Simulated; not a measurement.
# W2Cu2O8, r2SCAN: a self-consistent calculation at fixed positions

Program: an electronic-structure code (development build), plane waves with its own PAW datasets. The cell is a known structure type with other elements put in, at an estimated volume. It was generated, and needn't be a real material.

## Input

Lengths are in Å, energies in eV and positions fractional. Keys for the starting density, mixing and convergence are left out.

```yaml
crystal:
  lattice:
    - [4.78378461, 0.0, 0.0]
    - [0.0, 5.75704773, 0.0]
    - [-0.00698539, 0.0, 5.00017699]
  atoms:
    - { symbol: W, position: [0.0, 0.1808, 0.25] }
    - { symbol: W, position: [0.0, 0.8192, 0.75] }
    - { symbol: Cu, position: [0.5, 0.3215, 0.75] }
    - { symbol: Cu, position: [0.5, 0.6785, 0.25] }
    - { symbol: O, position: [0.2167, 0.1017, 0.5833] }
    - { symbol: O, position: [0.7833, 0.1017, 0.9167] }
    - { symbol: O, position: [0.7833, 0.8983, 0.4167] }
    - { symbol: O, position: [0.2167, 0.8983, 0.0833] }
    - { symbol: O, position: [0.2583, 0.39, 0.09] }
    - { symbol: O, position: [0.7417, 0.39, 0.41] }
    - { symbol: O, position: [0.7417, 0.61, 0.91] }
    - { symbol: O, position: [0.2583, 0.61, 0.59] }
kpoints:
  mp_grid: { grid: [4, 3, 4], shift: [0.0, 0.0, 0.0] }
magnetization:
  spin_polarized: false
scf:
  occupations: { method: fermi_dirac }
  lower_state_search: "off"
hamiltonian:
  pseudopotentials: { kind: paw }
  xc: r2scan
basis:
  ecutwfc: 500
```

## Result

- Free energy: -38604.3972 eV per cell, -3217.0331 eV per atom (its zero depends on the PAW datasets)
- Energy extrapolated to zero smearing: -38604.2804 eV per cell
- Valence electrons: 114
- k-points at the start of the run: 20
- Spin: not polarised

Electrons near each atom are the smooth valence density's integral over a sphere (radii in Å: W 1.40, Cu 1.40, O 0.95). The spheres may overlap, only waves up to 11 Å⁻¹ are summed, and the values aren't ionic charges.

| Atom | Electrons |
|---|---|
| W 1 | 12.84 |
| W 2 | 12.84 |
| Cu 3 | 18.54 |
| Cu 4 | 18.54 |
| O 5 | 5.74 |
| O 6 | 5.74 |
| O 7 | 5.74 |
| O 8 | 5.74 |
| O 9 | 5.68 |
| O 10 | 5.68 |
| O 11 | 5.68 |
| O 12 | 5.68 |

Long-wave Fourier components of the smooth valence density, as its integral over the cell times exp(-iG·r), in electrons:

| h k l | d, Å | Re | Im |
|---|---|---|---|
| 0 1 0 | 5.757 | -4.91 | 0.00 |
| 1 0 0 | 4.784 | -9.67 | 0.00 |
| 0 1 1 | 3.775 | 11.6 | 0.00 |
| 0 1 -1 | 3.775 | -11.6 | 0.00 |
| 1 1 0 | 3.679 | 24.7 | 0.00 |
| 1 -1 0 | 3.679 | 24.7 | 0.00 |
| 1 1 -1 | 2.965 | 36.4 | 0.00 |
| 1 -1 -1 | 2.965 | -36.4 | 0.00 |
| 1 1 1 | 2.962 | -37.6 | 0.00 |
| 1 -1 1 | 2.962 | 37.6 | 0.00 |
| 0 2 0 | 2.878 | -18.1 | 0.00 |
| 0 0 2 | 2.500 | -23.3 | 0.00 |
| 0 2 1 | 2.495 | -13.7 | 0.00 |
| 0 2 -1 | 2.495 | 13.7 | 0.00 |

This state isn't known to be the ground state.
